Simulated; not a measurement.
# Cu2F2, HSE06: a self-consistent calculation at fixed positions

Program: an electronic-structure code (development build), plane waves with its own PAW datasets. The cell is a known structure type with other elements put in, at an estimated volume. It was generated, and needn't be a real material.

## Input

Lengths are in Å, energies in eV and positions fractional. Keys for the starting density, mixing and convergence are left out.

```yaml
crystal:
  lattice:
    - [2.41603941, 1.79444199, 0.0]
    - [2.41603941, -1.79444199, 0.0]
    - [0.79760656, 0.0, -5.22239754]
  atoms:
    - { symbol: Cu, position: [0.5, 0.0, 0.0], spin: 1.0 }
    - { symbol: Cu, position: [0.0, 0.5, 0.5], spin: 1.0 }
    - { symbol: F, position: [0.4469, 0.5531, 0.75] }
    - { symbol: F, position: [0.5531, 0.4469, 0.25] }
kpoints:
  mp_grid: { grid: [4, 4, 2], shift: [0, 0, 0] }
magnetization:
  spin_polarized: true
scf:
  occupations: { method: methfessel_paxton, width: 0.0552 }
hamiltonian:
  pseudopotentials: { kind: paw }
  xc: hse06
basis:
  ecutwfc: 420
```

## Result

The hybrid ran on the mesh above. Its free energy and density were then corrected to a 6×6×4 mesh, by adding the change that a PBE run showed between the two meshes.

- Free energy: -14862.7000 eV per cell, -3715.6750 eV per atom (its zero depends on the PAW datasets)
- Valence electrons: 52
- k-points at the start of the run: 14
- Spin: collinear, with every site's spin moment under 0.01 μB

Electrons near each atom are the smooth valence density's integral over a sphere (radii in Å: Cu 1.40, F 0.96). The spheres may overlap, only waves up to 11 Å⁻¹ are summed, and the values aren't ionic charges.

| Atom | Electrons |
|---|---|
| Cu 1 | 18.73 |
| Cu 2 | 18.73 |
| F 3 | 6.79 |
| F 4 | 6.79 |

Long-wave Fourier components of the smooth valence density, as its integral over the cell times exp(-iG·r), in electrons:

| h k l | d, Å | Re | Im |
|---|---|---|---|
| 0 1 0 | 2.869 | -10.0 | 0.00 |
| 1 0 0 | 2.869 | -10.0 | 0.00 |
| 0 1 1 | 2.617 | 24.2 | 0.00 |
| 1 0 1 | 2.617 | -24.2 | 0.00 |
| 0 0 2 | 2.611 | 17.4 | 0.00 |
| 0 1 -1 | 2.424 | 29.5 | 0.00 |
| 1 0 -1 | 2.424 | -29.5 | 0.00 |
| 1 1 0 | 2.388 | -16.7 | 0.00 |
| 0 1 2 | 2.025 | 7.66 | 0.00 |
| 1 0 2 | 2.025 | 7.66 | 0.00 |
| 1 1 2 | 1.912 | -30.0 | 0.00 |
| 0 1 -2 | 1.849 | 6.95 | 0.00 |
| 1 0 -2 | 1.849 | 6.95 | 0.00 |
| 1 -1 0 | 1.794 | -15.7 | 0.00 |

This state isn't known to be the ground state.
